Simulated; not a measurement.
# O4Y2Ni2Cl2, PBE: a self-consistent calculation at fixed positions

Program: an electronic-structure code (development build), plane waves with its own PAW datasets. The cell is a known structure type with other elements put in, at an estimated volume. It was generated, and needn't be a real material.

## Input

Lengths are in Å, energies in eV and positions fractional. Keys for the starting density, mixing and convergence are left out.

```yaml
crystal:
  lattice:
    - [0.0, 3.89003118, 0.0]
    - [5.08051524, -1.9450161, 0.0]
    - [2.07123885, 0.0, -8.60747629]
  atoms:
    - { symbol: O, position: [0.6815, 0.363, 0.9461] }
    - { symbol: O, position: [0.3185, 0.637, 0.0539] }
    - { symbol: "Y", position: [0.6079, 0.2158, 0.7065] }
    - { symbol: "Y", position: [0.3921, 0.7842, 0.2935] }
    - { symbol: Ni, position: [0.1372, 0.2744, 0.9999] }
    - { symbol: Ni, position: [0.8628, 0.7256, 0.0001] }
    - { symbol: Cl, position: [0.3354, 0.6708, 0.6245] }
    - { symbol: Cl, position: [0.6646, 0.3292, 0.3755] }
    - { symbol: O, position: [0.0253, 0.0506, 0.8367] }
    - { symbol: O, position: [0.9747, 0.9494, 0.1633] }
kpoints:
  mp_grid: { grid: [5, 4, 2], shift: [0.5, 0.0, 0.5] }
magnetization:
  spin_polarized: false
scf:
  occupations: { method: fermi_dirac }
hamiltonian:
  pseudopotentials: { kind: paw }
  xc: pbe
basis:
  ecutwfc: 420
```

## Result

- Free energy: -23813.1539 eV per cell, -2381.3154 eV per atom (its zero depends on the PAW datasets)
- Energy extrapolated to zero smearing: -23813.0321 eV per cell
- Valence electrons: 96
- k-points at the start of the run: 20
- Spin: not polarised

Electrons near each atom are the smooth valence density's integral over a sphere (radii in Å: O 0.95, Y 1.40, Ni 1.38, Cl 1.28). The spheres may overlap, only waves up to 11 Å⁻¹ are summed, and the values aren't ionic charges.

| Atom | Electrons |
|---|---|
| O 1 | 5.60 |
| O 2 | 5.60 |
| Y 3 | 8.79 |
| Y 4 | 8.79 |
| Ni 5 | 17.92 |
| Ni 6 | 17.92 |
| Cl 7 | 6.24 |
| Cl 8 | 6.24 |
| O 9 | 5.67 |
| O 10 | 5.67 |

Long-wave Fourier components of the smooth valence density, as its integral over the cell times exp(-iG·r), in electrons:

| h k l | d, Å | Re | Im |
|---|---|---|---|
| 0 0 1 | 8.607 | 37.4 | 0.00 |
| 0 1 0 | 4.939 | -3.47 | 0.00 |
| 0 1 1 | 4.796 | 10.1 | 0.00 |
| 0 0 2 | 4.304 | 21.8 | 0.00 |
| 0 1 -1 | 3.908 | -15.6 | 0.00 |
| 0 1 2 | 3.702 | -7.41 | 0.00 |
| 1 0 0 | 3.619 | 10.5 | 0.00 |
| 1 -1 0 | 3.619 | 10.5 | 0.00 |
| 1 0 1 | 3.444 | 21.5 | 0.00 |
| 1 -1 -1 | 3.444 | 21.5 | 0.00 |
| 1 0 -1 | 3.239 | 28.2 | 0.00 |
| 1 -1 1 | 3.239 | 28.2 | 0.00 |
| 0 1 -2 | 2.924 | -21.9 | 0.00 |
| 1 0 2 | 2.895 | 10.7 | 0.00 |

This state isn't known to be the ground state.
